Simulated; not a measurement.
# SbSc, LDA +U: a self-consistent calculation at fixed positions

Program: an electronic-structure code (development build), plane waves with its own PAW datasets. The cell is a known structure type with other elements put in, at an estimated volume. It was generated, and needn't be a real material.

## Input

Lengths are in Å, energies in eV and positions fractional. Keys for the starting density, mixing and convergence are left out.

```yaml
crystal:
  lattice:
    - [0.0, 2.896185, 2.896185]
    - [2.896185, 0.0, 2.896185]
    - [2.896185, 2.896185, 0.0]
  atoms:
    - { symbol: Sb, position: [0.5, 0.5, 0.5] }
    - { symbol: Sc, position: [0.0, 0.0, 0.0] }
kpoints:
  mp_grid: { grid: [5, 5, 5], shift: [0.0, 0.0, 0.0] }
magnetization:
  spin_polarized: false
scf:
  occupations: { method: tetrahedron }
  lower_state_search: "off"
hamiltonian:
  pseudopotentials: { kind: paw }
  xc: lda
  hubbard:
    projectors: all-electron-ortho-atomic
    sites: [{ species: Sc, l: d, u_eff: 5.61 }]
basis:
  ecutwfc: 420
```

## Result

- Free energy: -8423.0441 eV per cell, -4211.5221 eV per atom (its zero depends on the PAW datasets)
- Valence electrons: 26
- k-points at the start of the run: 10
- Spin: not polarised

Electrons near each atom are the smooth valence density's integral over a sphere (radii in Å: Sb 1.40, Sc 1.40). The spheres may overlap, only waves up to 11 Å⁻¹ are summed, and the values aren't ionic charges.

| Atom | Electrons |
|---|---|
| Sb 1 | 13.49 |
| Sc 2 | 9.41 |

Eigenvalues of the Hubbard occupation matrices (for one spin):

- Sc 2 3d: 0.06 0.06 0.06 0.30 0.30

Long-wave Fourier components of the smooth valence density, as its integral over the cell times exp(-iG·r), in electrons:

| h k l | d, Å | Re | Im |
|---|---|---|---|
| 0 1 0 | 3.344 | -3.03 | 0.00 |
| 1 0 0 | 3.344 | -3.03 | 0.00 |
| 0 0 1 | 3.344 | -3.03 | 0.00 |
| 1 1 1 | 3.344 | -3.03 | 0.00 |
| 0 1 1 | 2.896 | 14.7 | 0.00 |
| 1 0 1 | 2.896 | 14.7 | 0.00 |
| 1 1 0 | 2.896 | 14.7 | 0.00 |
| 1 -1 0 | 2.048 | 10.1 | 0.00 |
| 0 1 -1 | 2.048 | 10.1 | 0.00 |
| 1 0 -1 | 2.048 | 10.1 | 0.00 |
| 1 2 1 | 2.048 | 10.1 | 0.00 |
| 2 1 1 | 2.048 | 10.1 | 0.00 |
| 1 1 2 | 2.048 | 10.1 | 0.00 |
| 1 -1 1 | 1.746 | -1.52 | 0.00 |

This state isn't known to be the ground state.
